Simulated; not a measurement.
# Tm8In2Ge8Ni4, a composed functional: a self-consistent calculation at fixed positions

Program: an electronic-structure code (development build), plane waves with its own PAW datasets. The cell is a slab in vacuum. It was generated, and needn't be a real material.

## Input

Lengths are in Å, energies in eV and positions fractional. Keys for the starting density, mixing and convergence are left out.

```yaml
crystal:
  lattice:
    - [4.187338, 0.0, 0.0]
    - [-0.115632, -7.037483, 0.0]
    - [0.0, 0.0, 30.28926261]
  atoms:
    - { symbol: Tm, position: [0.100215, 0.589704, 0.39785266] }
    - { symbol: Tm, position: [0.610357, 0.941238, 0.63698611] }
    - { symbol: Tm, position: [0.109758, 0.942956, 0.48445677] }
    - { symbol: Tm, position: [0.568917, 0.279156, 0.7193725] }
    - { symbol: Tm, position: [0.140695, 0.103334, 0.36867768] }
    - { symbol: Tm, position: [0.57984, 0.442233, 0.60754768] }
    - { symbol: Tm, position: [0.634593, 0.094857, 0.2806275] }
    - { symbol: Tm, position: [0.128959, 0.445132, 0.51322619] }
    - { symbol: In, position: [0.604162, 0.25671, 0.43829041] }
    - { symbol: In, position: [0.067381, 0.634405, 0.67754769] }
    - { symbol: Ge, position: [0.103565, 0.790008, 0.29789812] }
    - { symbol: Ge, position: [0.584717, 0.141504, 0.54215766] }
    - { symbol: Ge, position: [0.62876, 0.378914, 0.3473622] }
    - { symbol: Ge, position: [0.076539, 0.723456, 0.57643546] }
    - { symbol: Ge, position: [0.564598, 0.668933, 0.46681133] }
    - { symbol: Ge, position: [0.079996, 0.005678, 0.71374777] }
    - { symbol: Ge, position: [0.595705, 0.868922, 0.40961823] }
    - { symbol: Ge, position: [0.092132, 0.218879, 0.65090999] }
    - { symbol: Ni, position: [0.148332, 0.432385, 0.3052382] }
    - { symbol: Ni, position: [0.598498, 0.792349, 0.54396941] }
    - { symbol: Ni, position: [0.619021, 0.753456, 0.34353758] }
    - { symbol: Ni, position: [0.132896, 0.096963, 0.57747264] }
kpoints:
  mp_grid: { grid: [4, 3, 1], shift: [0.5, 0.5, 0.0] }
magnetization:
  spin_polarized: false
scf:
  occupations: { method: fermi_dirac }
  lower_state_search: "off"
hamiltonian:
  pseudopotentials: { kind: paw }
  xc: { exchange: b88, correlation: lda }
efield:
  axis: 3
  dipole_correction: true
basis:
  ecutwfc: 420
```

## Result

- Free energy: -173793.8397 eV per cell, -7899.7200 eV per atom (its zero depends on the PAW datasets)
- Energy extrapolated to zero smearing: -173792.3346 eV per cell
- Valence electrons: 394
- k-points at the start of the run: 6
- Spin: not polarised

Electrons near each atom are the smooth valence density's integral over a sphere (radii in Å: Tm 1.40, In 1.40, Ge 1.40, Ni 1.38). The spheres may overlap, only waves up to 11 Å⁻¹ are summed, and the values aren't ionic charges.

| Atom | Electrons |
|---|---|
| Tm 1 | 21.02 |
| Tm 2 | 20.99 |
| Tm 3 | 21.02 |
| Tm 4 | 20.93 |
| Tm 5 | 21.00 |
| Tm 6 | 20.99 |
| Tm 7 | 20.91 |
| Tm 8 | 21.01 |
| In 9 | 11.59 |
| In 10 | 11.51 |
| Ge 11 | 12.97 |
| Ge 12 | 13.31 |
| Ge 13 | 13.20 |
| Ge 14 | 13.26 |
| Ge 15 | 13.40 |
| Ge 16 | 13.05 |
| Ge 17 | 13.56 |
| Ge 18 | 13.32 |
| Ni 19 | 17.50 |
| Ni 20 | 17.87 |
| Ni 21 | 17.86 |
| Ni 22 | 17.90 |

Long-wave Fourier components of the smooth valence density, as its integral over the cell times exp(-iG·r), in electrons:

| h k l | d, Å | Re | Im |
|---|---|---|---|
| 0 0 1 | 30.289 | -262 | -11.1 |
| 0 0 2 | 15.145 | 19.9 | 4.52 |
| 0 0 3 | 10.096 | 85.4 | 18.4 |
| 0 0 4 | 7.572 | -23.9 | -36.9 |
| 0 1 0 | 7.037 | 25.4 | -5.62 |
| 0 1 1 | 6.855 | 9.47 | -3.56 |
| 0 1 -1 | 6.855 | -33.3 | -21.6 |
| 0 1 2 | 6.382 | -24.8 | 20.0 |
| 0 1 -2 | 6.382 | 11.6 | 50.1 |
| 0 0 5 | 6.058 | -39.1 | 32.8 |
| 0 1 3 | 5.773 | 3.88 | -9.80 |
| 0 1 -3 | 5.773 | 1.27 | -31.3 |
| 0 1 4 | 5.155 | 13.7 | -8.16 |
| 0 1 -4 | 5.155 | 7.62 | -13.5 |

This state isn't known to be the ground state.
